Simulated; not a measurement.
# RbHgF3, a composed functional: a self-consistent calculation at fixed positions

Program: an electronic-structure code (development build), plane waves with its own PAW datasets. The cell matches entry 1527534 of the Crystallography Open Database, at 0.981 times its volume per atom.

## Input

Lengths are in Å, energies in eV and positions fractional. Keys for the starting density, mixing and convergence are left out.

```yaml
crystal:
  lattice:
    - [4.44161588, 0.0, 0.0]
    - [0.0, 4.44161588, 0.0]
    - [0.0, 0.0, 4.44161588]
  atoms:
    - { symbol: Rb, position: [0.0, 0.0, 0.0] }
    - { symbol: Hg, position: [0.5, 0.5, 0.5] }
    - { symbol: F, position: [0.0, 0.5, 0.5] }
    - { symbol: F, position: [0.5, 0.0, 0.5] }
    - { symbol: F, position: [0.5, 0.5, 0.0] }
kpoints:
  mp_grid: { grid: [4, 4, 4], shift: [0.5, 0.5, 0.5] }
magnetization:
  spin_polarized: false
scf:
  occupations: { method: gaussian, width: 0.0273 }
  lower_state_search: "off"
hamiltonian:
  pseudopotentials: { kind: paw }
  xc: { exchange: b88, correlation: lda }
basis:
  ecutwfc: 420
```

## Result

- Free energy: -19731.0275 eV per cell, -3946.2055 eV per atom (its zero depends on the PAW datasets)
- Energy extrapolated to zero smearing: -19731.0275 eV per cell
- Valence electrons: 50
- k-points at the start of the run: 4
- Spin: not polarised

Electrons near each atom are the smooth valence density's integral over a sphere (radii in Å: Rb 1.40, Hg 1.40, F 0.96). The spheres may overlap, only waves up to 11 Å⁻¹ are summed, and the values aren't ionic charges.

| Atom | Electrons |
|---|---|
| Rb 1 | 7.47 |
| Hg 2 | 18.54 |
| F 3 | 6.72 |
| F 4 | 6.72 |
| F 5 | 6.72 |

Long-wave Fourier components of the smooth valence density, as its integral over the cell times exp(-iG·r), in electrons:

| h k l | d, Å | Re | Im |
|---|---|---|---|
| 0 0 1 | 4.442 | -16.1 | 0.00 |
| 0 1 0 | 4.442 | -16.1 | 0.00 |
| 1 0 0 | 4.442 | -16.1 | 0.00 |
| 0 1 1 | 3.141 | 11.7 | 0.00 |
| 0 1 -1 | 3.141 | 11.7 | 0.00 |
| 1 0 1 | 3.141 | 11.7 | 0.00 |
| 1 0 -1 | 3.141 | 11.7 | 0.00 |
| 1 1 0 | 3.141 | 11.7 | 0.00 |
| 1 -1 0 | 3.141 | 11.7 | 0.00 |
| 1 1 1 | 2.564 | 7.51 | 0.00 |
| 1 1 -1 | 2.564 | 7.51 | 0.00 |
| 1 -1 1 | 2.564 | 7.51 | 0.00 |
| 1 -1 -1 | 2.564 | 7.51 | 0.00 |
| 0 0 2 | 2.221 | 25.0 | 0.00 |

This state isn't known to be the ground state.
